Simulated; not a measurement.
# SnMnNi2, a composed functional: a self-consistent calculation at fixed positions

Program: an electronic-structure code (development build), plane waves with its own PAW datasets. The cell matches entry 1537755 of the Crystallography Open Database, at 1.023 times its volume per atom.

## Input

Lengths are in Å, energies in eV and positions fractional. Keys for the starting density, mixing and convergence are left out.

```yaml
crystal:
  lattice:
    - [0.0, 3.053189, 3.053189]
    - [3.053189, 0.0, 3.053189]
    - [3.053189, 3.053189, 0.0]
  atoms:
    - { symbol: Sn, position: [0.5, 0.5, 0.5] }
    - { symbol: Mn, position: [0.0, 0.0, 0.0] }
    - { symbol: Ni, position: [0.25, 0.25, 0.25] }
    - { symbol: Ni, position: [0.75, 0.75, 0.75] }
kpoints:
  mp_grid: { grid: [3, 3, 3], shift: [0, 0, 0] }
magnetization:
  spin_polarized: false
scf:
  occupations: { method: fermi_dirac }
hamiltonian:
  pseudopotentials: { kind: paw }
  xc: { exchange: pbe, correlation: pbe, exx: { coeff: 0.19 } }
basis:
  ecutwfc: 420
```

## Result

The hybrid ran on the mesh above. Its free energy and density were then corrected to a 5×5×5 mesh, by adding the change that a PBE run showed between the two meshes.

- Free energy: -21598.9210 eV per cell, -5399.7302 eV per atom (its zero depends on the PAW datasets)
- Valence electrons: 65
- k-points at the start of the run: 4
- Spin: not polarised

Electrons near each atom are the smooth valence density's integral over a sphere (radii in Å: Sn 1.40, Mn 1.40, Ni 1.38). The spheres may overlap, only waves up to 11 Å⁻¹ are summed, and the values aren't ionic charges.

| Atom | Electrons |
|---|---|
| Sn 1 | 12.46 |
| Mn 2 | 14.43 |
| Ni 3 | 17.70 |
| Ni 4 | 17.70 |

Long-wave Fourier components of the smooth valence density, as its integral over the cell times exp(-iG·r), in electrons:

| h k l | d, Å | Re | Im |
|---|---|---|---|
| 0 0 1 | 3.526 | 2.15 | 0.00 |
| 0 1 0 | 3.526 | 2.15 | 0.00 |
| 1 0 0 | 3.526 | 2.15 | 0.00 |
| 1 1 1 | 3.526 | 2.15 | 0.00 |
| 0 1 1 | 3.053 | -8.81 | 0.00 |
| 1 0 1 | 3.053 | -8.81 | 0.00 |
| 1 1 0 | 3.053 | -8.81 | 0.00 |
| 0 1 -1 | 2.159 | 36.1 | 0.00 |
| 1 0 -1 | 2.159 | 36.1 | 0.00 |
| 1 1 2 | 2.159 | 36.1 | 0.00 |
| 1 2 1 | 2.159 | 36.1 | 0.00 |
| 1 -1 0 | 2.159 | 36.1 | 0.00 |
| 2 1 1 | 2.159 | 36.1 | 0.00 |
| 0 1 2 | 1.841 | 2.20 | 0.00 |

This state isn't known to be the ground state.
